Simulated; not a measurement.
# As2Cu2B, r2SCAN: a self-consistent calculation at fixed positions

Program: an electronic-structure code (development build), plane waves with its own PAW datasets. The cell is a known structure type with other elements put in, then strained and with its atoms displaced. It was generated, and needn't be a real material.

## Input

Lengths are in Å, energies in eV and positions fractional. Keys for the starting density, mixing and convergence are left out.

```yaml
crystal:
  lattice:
    - [1.888601, 3.20119, 0.147655]
    - [-1.905975, 3.211221, 0.126335]
    - [0.034241, 0.254051, 6.088055]
  atoms:
    - { symbol: As, position: [0.353879, 0.327731, 0.222196] }
    - { symbol: As, position: [0.621685, 0.669329, 0.743255] }
    - { symbol: Cu, position: [0.257989, 0.380875, 0.625234] }
    - { symbol: Cu, position: [0.777166, 0.67565, 0.321759] }
    - { symbol: B, position: [0.973894, 0.016962, 0.951794] }
kpoints:
  mp_grid: { grid: [6, 6, 3], shift: [0.5, 0.0, 0.5] }
magnetization:
  spin_polarized: false
scf:
  occupations: { method: cold, width: 0.0707 }
  lower_state_search: "off"
hamiltonian:
  pseudopotentials: { kind: paw }
  xc: r2scan
basis:
  ecutwfc: 500
```

## Result

- Free energy: -23143.1656 eV per cell, -4628.6331 eV per atom (its zero depends on the PAW datasets)
- Energy extrapolated to zero smearing: -23143.1655 eV per cell
- Valence electrons: 71
- k-points at the start of the run: 54
- Spin: not polarised

Electrons near each atom are the smooth valence density's integral over a sphere (radii in Å: As 1.40, Cu 1.40, B 1.15). The spheres may overlap, only waves up to 11 Å⁻¹ are summed, and the values aren't ionic charges.

| Atom | Electrons |
|---|---|
| As 1 | 14.66 |
| As 2 | 14.42 |
| Cu 3 | 19.06 |
| Cu 4 | 19.29 |
| B 5 | 2.20 |

Long-wave Fourier components of the smooth valence density, as its integral over the cell times exp(-iG·r), in electrons:

| h k l | d, Å | Re | Im |
|---|---|---|---|
| 0 0 1 | 6.071 | -16.1 | -2.50 |
| 0 1 0 | 3.272 | -26.6 | 2.97 |
| 1 0 0 | 3.255 | -10.8 | -1.06 |
| 1 1 0 | 3.198 | -29.6 | 6.59 |
| 0 0 2 | 3.036 | -27.7 | -6.77 |
| 1 0 1 | 2.934 | 8.10 | -1.09 |
| 1 1 1 | 2.933 | 19.8 | 3.81 |
| 0 1 1 | 2.921 | 12.1 | -2.19 |
| 0 1 -1 | 2.841 | 9.20 | 0.85 |
| 1 0 -1 | 2.807 | -8.55 | 6.02 |
| 1 1 -1 | 2.736 | 6.22 | -11.3 |
| 1 1 2 | 2.301 | 27.7 | 3.52 |
| 1 0 2 | 2.281 | -14.3 | -2.21 |
| 0 1 2 | 2.263 | -7.45 | -0.53 |

This state isn't known to be the ground state.
